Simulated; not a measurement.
# AlBa2, PBE: a self-consistent calculation at fixed positions

Program: an electronic-structure code (development build), plane waves with its own PAW datasets. The cell is a known structure type with other elements put in, at an estimated volume. It was generated, and needn't be a real material.

## Input

Lengths are in Å, energies in eV and positions fractional. Keys for the starting density, mixing and convergence are left out.

```yaml
crystal:
  lattice:
    - [0.0, 4.200102, 0.0]
    - [4.200102, 0.0, 0.0]
    - [2.100051, 2.100051, -7.472092]
  atoms:
    - { symbol: Al, position: [0.0, 0.0, 0.0] }
    - { symbol: Ba, position: [0.37, 0.37, 0.26] }
    - { symbol: Ba, position: [0.63, 0.63, 0.74] }
kpoints:
  mp_grid: { grid: [5, 5, 3], shift: [0.0, 0.0, 0.0] }
magnetization:
  spin_polarized: false
scf:
  occupations: { method: fermi_dirac }
  lower_state_search: "off"
hamiltonian:
  pseudopotentials: { kind: paw }
  xc: pbe
basis:
  ecutwfc: 420
```

## Result

- Free energy: -12436.8855 eV per cell, -4145.6285 eV per atom (its zero depends on the PAW datasets)
- Energy extrapolated to zero smearing: -12436.8524 eV per cell
- Valence electrons: 23
- k-points at the start of the run: 24
- Spin: not polarised

Electrons near each atom are the smooth valence density's integral over a sphere (radii in Å: Al 1.40, Ba 1.40). The spheres may overlap, only waves up to 11 Å⁻¹ are summed, and the values aren't ionic charges.

| Atom | Electrons |
|---|---|
| Al 1 | 1.79 |
| Ba 2 | 7.37 |
| Ba 3 | 7.37 |

Long-wave Fourier components of the smooth valence density, as its integral over the cell times exp(-iG·r), in electrons:

| h k l | d, Å | Re | Im |
|---|---|---|---|
| 0 0 1 | 7.472 | 1.47 | 0.00 |
| 0 1 0 | 4.043 | -5.85 | 0.00 |
| 0 1 1 | 4.043 | -5.85 | 0.00 |
| 1 0 0 | 4.043 | -5.85 | 0.00 |
| 1 0 1 | 4.043 | -5.85 | 0.00 |
| 0 0 2 | 3.736 | -8.51 | 0.00 |
| 0 1 2 | 3.211 | 6.44 | 0.00 |
| 0 1 -1 | 3.211 | 6.44 | 0.00 |
| 1 0 2 | 3.211 | 6.44 | 0.00 |
| 1 0 -1 | 3.211 | 6.44 | 0.00 |
| 1 1 1 | 2.970 | 7.14 | 0.00 |
| 1 -1 0 | 2.970 | 7.15 | 0.00 |
| 1 1 0 | 2.760 | -0.28 | 0.00 |
| 1 1 2 | 2.760 | -0.28 | 0.00 |

This state isn't known to be the ground state.
